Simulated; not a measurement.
# Al2As4, PBE: a self-consistent calculation at fixed positions

Program: an electronic-structure code (development build), plane waves with its own PAW datasets. The cell is a known structure type with other elements put in, at an estimated volume. It was generated, and needn't be a real material.

## Input

Lengths are in Å, energies in eV and positions fractional. Keys for the starting density, mixing and convergence are left out.

```yaml
crystal:
  lattice:
    - [0.0, 3.658388, 3.658388]
    - [3.658388, 0.0, 3.658388]
    - [3.658388, 3.658388, 0.0]
  atoms:
    - { symbol: Al, position: [0.0, 0.0, 0.0] }
    - { symbol: Al, position: [0.25, 0.25, 0.25] }
    - { symbol: As, position: [0.625, 0.625, 0.625] }
    - { symbol: As, position: [0.125, 0.625, 0.625] }
    - { symbol: As, position: [0.625, 0.625, 0.125] }
    - { symbol: As, position: [0.625, 0.125, 0.625] }
kpoints:
  mp_grid: { grid: [4, 4, 4], shift: [0.0, 0.0, 0.0] }
magnetization:
  spin_polarized: false
scf:
  occupations: { method: fermi_dirac }
  lower_state_search: "off"
hamiltonian:
  pseudopotentials: { kind: paw }
  xc: pbe
basis:
  ecutwfc: 420
```

## Result

- Free energy: -20496.4346 eV per cell, -3416.0724 eV per atom (its zero depends on the PAW datasets)
- Energy extrapolated to zero smearing: -20496.4254 eV per cell
- Valence electrons: 66
- k-points at the start of the run: 8
- Spin: not polarised

Electrons near each atom are the smooth valence density's integral over a sphere (radii in Å: Al 1.40, As 1.40). The spheres may overlap, only waves up to 11 Å⁻¹ are summed, and the values aren't ionic charges.

| Atom | Electrons |
|---|---|
| Al 1 | 1.89 |
| Al 2 | 1.89 |
| As 3 | 14.31 |
| As 4 | 14.31 |
| As 5 | 14.31 |
| As 6 | 14.31 |

Long-wave Fourier components of the smooth valence density, as its integral over the cell times exp(-iG·r), in electrons:

| h k l | d, Å | Re | Im |
|---|---|---|---|
| 0 1 0 | 4.224 | -15.7 | 15.7 |
| 1 0 0 | 4.224 | -15.7 | 15.7 |
| 1 1 1 | 4.224 | -15.7 | -15.7 |
| 0 0 1 | 4.224 | -15.7 | 15.7 |
| 1 2 1 | 2.587 | 0.28 | 0.00 |
| 1 -1 0 | 2.587 | 0.28 | 0.00 |
| 2 1 1 | 2.587 | 0.28 | 0.00 |
| 0 1 -1 | 2.587 | 0.28 | 0.00 |
| 1 0 -1 | 2.587 | 0.28 | 0.00 |
| 1 1 2 | 2.587 | 0.28 | 0.00 |
| 1 2 0 | 2.206 | 11.1 | 11.1 |
| 2 1 0 | 2.206 | 11.1 | 11.1 |
| 0 2 1 | 2.206 | 11.1 | 11.1 |
| 1 1 -1 | 2.206 | 11.1 | -11.1 |

This state isn't known to be the ground state.
